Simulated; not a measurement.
# Pd16O16, a composed functional: a self-consistent calculation at fixed positions

Program: an electronic-structure code (development build), plane waves with its own PAW datasets. The cell is strained, with displaced atoms. It was generated, and needn't be a real material.

## Input

Lengths are in Å, energies in eV and positions fractional. Keys for the starting density, mixing and convergence are left out.

```yaml
crystal:
  lattice:
    - [5.53068, 9.049607, 0.500035]
    - [-5.835389, 3.219675, 0.050559]
    - [0.074778, 3.544502, 10.602828]
  atoms:
    - { symbol: Pd, position: [0.014166, 0.002547, 0.01622] }
    - { symbol: Pd, position: [0.237845, 0.228756, 0.007378] }
    - { symbol: Pd, position: [0.491119, 0.524754, 0.993807] }
    - { symbol: Pd, position: [0.738188, 0.743845, 0.007169] }
    - { symbol: Pd, position: [0.988765, 0.51416, 0.48957] }
    - { symbol: Pd, position: [0.263381, 0.738465, 0.497344] }
    - { symbol: Pd, position: [0.628485, 0.143801, 0.005035] }
    - { symbol: Pd, position: [0.516052, 0.985515, 0.482735] }
    - { symbol: Pd, position: [0.891472, 0.357267, 0.022712] }
    - { symbol: Pd, position: [0.761145, 0.260565, 0.518903] }
    - { symbol: Pd, position: [0.111081, 0.603042, 0.008763] }
    - { symbol: Pd, position: [0.35887, 0.866952, 0.001258] }
    - { symbol: Pd, position: [0.629091, 0.621875, 0.481005] }
    - { symbol: Pd, position: [0.86846, 0.878933, 0.504315] }
    - { symbol: Pd, position: [0.126057, 0.116245, 0.497957] }
    - { symbol: Pd, position: [0.375343, 0.36417, 0.506485] }
    - { symbol: O, position: [0.118365, 0.851765, 0.260426] }
    - { symbol: O, position: [0.36278, 0.114672, 0.250073] }
    - { symbol: O, position: [0.636089, 0.378472, 0.255803] }
    - { symbol: O, position: [0.900621, 0.633217, 0.251158] }
    - { symbol: O, position: [0.104614, 0.331759, 0.752282] }
    - { symbol: O, position: [0.475529, 0.722034, 0.247515] }
    - { symbol: O, position: [0.376595, 0.627437, 0.764961] }
    - { symbol: O, position: [0.745273, 0.008121, 0.255104] }
    - { symbol: O, position: [0.654306, 0.894889, 0.735075] }
    - { symbol: O, position: [0.024506, 0.252656, 0.246725] }
    - { symbol: O, position: [0.873893, 0.138349, 0.745677] }
    - { symbol: O, position: [0.243496, 0.489972, 0.234042] }
    - { symbol: O, position: [0.509652, 0.244314, 0.772068] }
    - { symbol: O, position: [0.76249, 0.517311, 0.735838] }
    - { symbol: O, position: [0.979842, 0.699483, 0.763637] }
    - { symbol: O, position: [0.24521, 0.003697, 0.741398] }
kpoints:
  mp_grid: { grid: [2, 3, 2], shift: [0.5, 0.5, 0.5] }
magnetization:
  spin_polarized: false
scf:
  occupations: { method: fermi_dirac }
  lower_state_search: "off"
hamiltonian:
  pseudopotentials: { kind: paw }
  xc:
    exchange: { pbe: { weight: 1.0, kappa: 0.507, mu: 0.1393 } }
    correlation: lyp
basis:
  ecutwfc: 420
```

## Result

- Free energy: -119327.6836 eV per cell, -3728.9901 eV per atom (its zero depends on the PAW datasets)
- Energy extrapolated to zero smearing: -119325.9643 eV per cell
- Valence electrons: 384
- k-points at the start of the run: 6
- Spin: not polarised

Electrons near each atom are the smooth valence density's integral over a sphere (radii in Å: Pd 1.40, O 0.95). The spheres may overlap, only waves up to 11 Å⁻¹ are summed, and the values aren't ionic charges.

| Atom | Electrons |
|---|---|
| Pd 1 | 16.75 |
| Pd 2 | 16.74 |
| Pd 3 | 16.70 |
| Pd 4 | 16.67 |
| Pd 5 | 16.70 |
| Pd 6 | 16.70 |
| Pd 7 | 16.66 |
| Pd 8 | 16.70 |
| Pd 9 | 16.73 |
| Pd 10 | 16.72 |
| Pd 11 | 16.73 |
| Pd 12 | 16.72 |
| Pd 13 | 16.72 |
| Pd 14 | 16.71 |
| Pd 15 | 16.67 |
| Pd 16 | 16.70 |
| O 17 | 5.08 |
| O 18 | 5.09 |
| O 19 | 5.09 |
| O 20 | 5.09 |
| O 21 | 5.07 |
| O 22 | 5.09 |
| O 23 | 5.09 |
| O 24 | 5.10 |
| O 25 | 5.08 |
| O 26 | 5.09 |
| O 27 | 5.07 |
| O 28 | 5.07 |
| O 29 | 5.09 |
| O 30 | 5.07 |
| O 31 | 5.07 |
| O 32 | 5.08 |

Long-wave Fourier components of the smooth valence density, as the integral over the cell of the density times exp(-iG·r), in electrons:

| h k l | d, Å | Re | Im |
|---|---|---|---|
| 0 0 1 | 10.429 | 0.43 | -9.18 |
| 1 0 0 | 10.015 | 6.57 | 0.13 |
| 1 0 1 | 8.820 | -0.90 | -11.0 |
| 0 1 0 | 6.552 | -2.64 | -0.06 |
| 1 0 -1 | 6.266 | 7.08 | -6.49 |
| 0 1 1 | 6.054 | 2.62 | -2.97 |
| 1 -1 0 | 5.751 | -0.73 | 4.98 |
| 1 1 1 | 5.425 | 0.81 | -2.95 |
| 1 0 2 | 5.413 | 3.00 | -13.4 |
| 1 1 0 | 5.249 | -1.36 | -10.6 |
| 2 0 1 | 5.237 | 0.41 | -13.8 |
| 0 0 2 | 5.215 | 155 | -6.91 |
| 0 1 -1 | 5.151 | -4.98 | -4.58 |
| 1 -1 1 | 5.108 | -0.46 | 4.51 |

This state isn't known to be the ground state.
